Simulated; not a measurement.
# Ba4Yb2Ta2O12, PBE: a self-consistent calculation at fixed positions

Program: an electronic-structure code (development build), plane waves with its own PAW datasets. The cell is a slab in vacuum. It was generated, and needn't be a real material.

## Input

Lengths are in Å, energies in eV and positions fractional. Keys for the starting density, mixing and convergence are left out.

```yaml
crystal:
  lattice:
    - [6.160664, 0.0, 0.0]
    - [3.281544, -5.255445, 0.0]
    - [0.0, 0.0, 22.366096]
  atoms:
    - { symbol: Ba, position: [0.316144, 0.263962, 0.028281] }
    - { symbol: Ba, position: [0.644767, 0.639023, 0.249172] }
    - { symbol: Ba, position: [0.013039, 0.945343, 0.137162] }
    - { symbol: Ba, position: [0.352573, 0.298283, 0.355012] }
    - { symbol: Yb, position: [0.664805, 0.619469, 0.080116] }
    - { symbol: Yb, position: [0.986563, 0.997929, 0.302541] }
    - { symbol: Ta, position: [0.292724, 0.304051, 0.195591] }
    - { symbol: Ta, position: [0.6834, 0.642395, 0.413723] }
    - { symbol: O, position: [0.80342, 0.254448, 0.024754] }
    - { symbol: O, position: [0.156668, 0.627806, 0.251231] }
    - { symbol: O, position: [0.465152, 0.485038, 0.144107] }
    - { symbol: O, position: [0.828353, 0.767676, 0.366173] }
    - { symbol: O, position: [0.461567, 0.988727, 0.145622] }
    - { symbol: O, position: [0.802251, 0.323411, 0.364521] }
    - { symbol: O, position: [0.814119, 0.806011, 0.030092] }
    - { symbol: O, position: [0.145428, 0.12513, 0.248936] }
    - { symbol: O, position: [0.269973, 0.808417, 0.026127] }
    - { symbol: O, position: [0.641149, 0.151534, 0.252892] }
    - { symbol: O, position: [0.986969, 0.44756, 0.147766] }
    - { symbol: O, position: [0.325422, 0.776065, 0.363909] }
kpoints:
  mp_grid: { grid: [4, 4, 1], shift: [0.5, 0.5, 0.0] }
magnetization:
  spin_polarized: false
scf:
  occupations: { method: fermi_dirac }
  lower_state_search: "off"
hamiltonian:
  pseudopotentials: { kind: paw }
  xc: pbe
basis:
  ecutwfc: 420
```

## Result

- Free energy: -78077.4186 eV per cell, -3903.8709 eV per atom (its zero depends on the PAW datasets)
- Energy extrapolated to zero smearing: -78077.0706 eV per cell
- Valence electrons: 186
- k-points at the start of the run: 8
- Spin: not polarised

Electrons near each atom are the smooth valence density's integral over a sphere (radii in Å: Ba 1.40, Yb 1.40, Ta 1.40, O 0.95). The spheres may overlap, only waves up to 11 Å⁻¹ are summed, and the values aren't ionic charges.

| Atom | Electrons |
|---|---|
| Ba 1 | 7.29 |
| Ba 2 | 7.34 |
| Ba 3 | 7.35 |
| Ba 4 | 7.35 |
| Yb 5 | 22.14 |
| Yb 6 | 22.53 |
| Ta 7 | 11.38 |
| Ta 8 | 11.38 |
| O 9 | 5.38 |
| O 10 | 5.65 |
| O 11 | 5.60 |
| O 12 | 5.71 |
| O 13 | 5.66 |
| O 14 | 5.63 |
| O 15 | 5.45 |
| O 16 | 5.74 |
| O 17 | 5.37 |
| O 18 | 5.66 |
| O 19 | 5.72 |
| O 20 | 5.56 |

Long-wave Fourier components of the smooth valence density, as the integral over the cell of the density times exp(-iG·r), in electrons:

| h k l | d, Å | Re | Im |
|---|---|---|---|
| 0 0 1 | 22.366 | 33.3 | -128 |
| 0 0 2 | 11.183 | -21.7 | -11.1 |
| 0 0 3 | 7.455 | 32.2 | -26.1 |
| 0 0 4 | 5.591 | -8.68 | -33.5 |
| 1 1 0 | 5.403 | 5.89 | -19.4 |
| 0 1 0 | 5.255 | -3.42 | 11.9 |
| 1 1 1 | 5.252 | -14.8 | -15.9 |
| 1 1 -1 | 5.252 | -0.85 | 1.00 |
| 1 0 0 | 5.226 | 2.39 | 15.7 |
| 0 1 1 | 5.116 | -7.47 | -2.71 |
| 0 1 -1 | 5.116 | -12.1 | 5.10 |
| 1 0 1 | 5.089 | -6.78 | -6.75 |
| 1 0 -1 | 5.089 | -14.2 | 9.13 |
| 1 1 2 | 4.865 | -20.9 | -1.16 |

This state isn't known to be the ground state.
